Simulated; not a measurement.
# O2La4F4Bi4, r2SCAN: a self-consistent calculation at fixed positions

Program: an electronic-structure code (development build), plane waves with its own PAW datasets. The cell is a known structure type with other elements put in, then strained and with its atoms displaced. It was generated, and needn't be a real material.

## Input

Lengths are in Å, energies in eV and positions fractional. Keys for the starting density, mixing and convergence are left out.

```yaml
crystal:
  lattice:
    - [2.348551, 4.082898, 0.006655]
    - [-2.362974, 4.091224, 0.00253]
    - [0.01726, 0.02219, 19.772179]
  atoms:
    - { symbol: O, position: [0.328066, 0.354969, 0.754594] }
    - { symbol: O, position: [0.641675, 0.65883, 0.243715] }
    - { symbol: La, position: [0.028834, 0.933267, 0.003886] }
    - { symbol: La, position: [0.986632, 0.029149, 0.496608] }
    - { symbol: F, position: [0.351402, 0.312895, 0.646408] }
    - { symbol: F, position: [0.633323, 0.650297, 0.141664] }
    - { symbol: F, position: [0.35076, 0.297838, 0.84655] }
    - { symbol: F, position: [0.673165, 0.646705, 0.347897] }
    - { symbol: Bi, position: [0.340113, 0.324265, 0.383568] }
    - { symbol: Bi, position: [0.677956, 0.632405, 0.892781] }
    - { symbol: Bi, position: [0.324171, 0.33883, 0.107406] }
    - { symbol: Bi, position: [0.690081, 0.691073, 0.617859] }
    - { symbol: La, position: [0.969625, 0.994745, 0.244618] }
    - { symbol: La, position: [0.002833, 0.986053, 0.760551] }
kpoints:
  mp_grid: { grid: [5, 5, 1], shift: [0.0, 0.0, 0.0] }
magnetization:
  spin_polarized: false
scf:
  occupations: { method: cold, width: 0.2403 }
  lower_state_search: "off"
hamiltonian:
  pseudopotentials: { kind: paw }
  xc: r2scan
basis:
  ecutwfc: 500
```

## Result

- Free energy: -79078.0853 eV per cell, -5648.4347 eV per atom (its zero depends on the PAW datasets)
- Energy extrapolated to zero smearing: -79078.0665 eV per cell
- Valence electrons: 144
- k-points at the start of the run: 13
- Spin: not polarised

Electrons near each atom are the smooth valence density's integral over a sphere (radii in Å: O 0.95, La 1.40, F 0.96, Bi 1.40). The spheres may overlap, only waves up to 11 Å⁻¹ are summed, and the values aren't ionic charges.

| Atom | Electrons |
|---|---|
| O 1 | 5.42 |
| O 2 | 5.42 |
| La 3 | 8.11 |
| La 4 | 8.06 |
| F 5 | 6.61 |
| F 6 | 6.60 |
| F 7 | 6.61 |
| F 8 | 6.60 |
| Bi 9 | 12.77 |
| Bi 10 | 12.82 |
| Bi 11 | 12.83 |
| Bi 12 | 12.73 |
| La 13 | 7.93 |
| La 14 | 7.94 |

Long-wave Fourier components of the smooth valence density, as its integral over the cell times exp(-iG·r), in electrons:

| h k l | d, Å | Re | Im |
|---|---|---|---|
| 0 0 1 | 19.772 | 2.78 | -0.26 |
| 0 0 2 | 9.886 | -10.6 | 0.01 |
| 0 0 3 | 6.591 | 0.66 | -1.93 |
| 0 0 4 | 4.943 | -26.2 | -2.57 |
| 0 1 0 | 4.088 | -15.6 | 0.08 |
| 1 1 0 | 4.087 | -13.4 | 2.22 |
| 1 0 0 | 4.076 | -15.3 | 1.06 |
| 1 1 1 | 4.004 | -1.12 | -4.57 |
| 0 1 -1 | 4.004 | -5.89 | 1.36 |
| 0 1 1 | 4.003 | -0.50 | 4.31 |
| 1 1 -1 | 4.001 | 7.48 | 2.47 |
| 1 0 1 | 3.994 | 1.52 | -0.57 |
| 1 0 -1 | 3.990 | -2.87 | -3.64 |
| 0 0 5 | 3.954 | 1.57 | -1.99 |

This state isn't known to be the ground state.
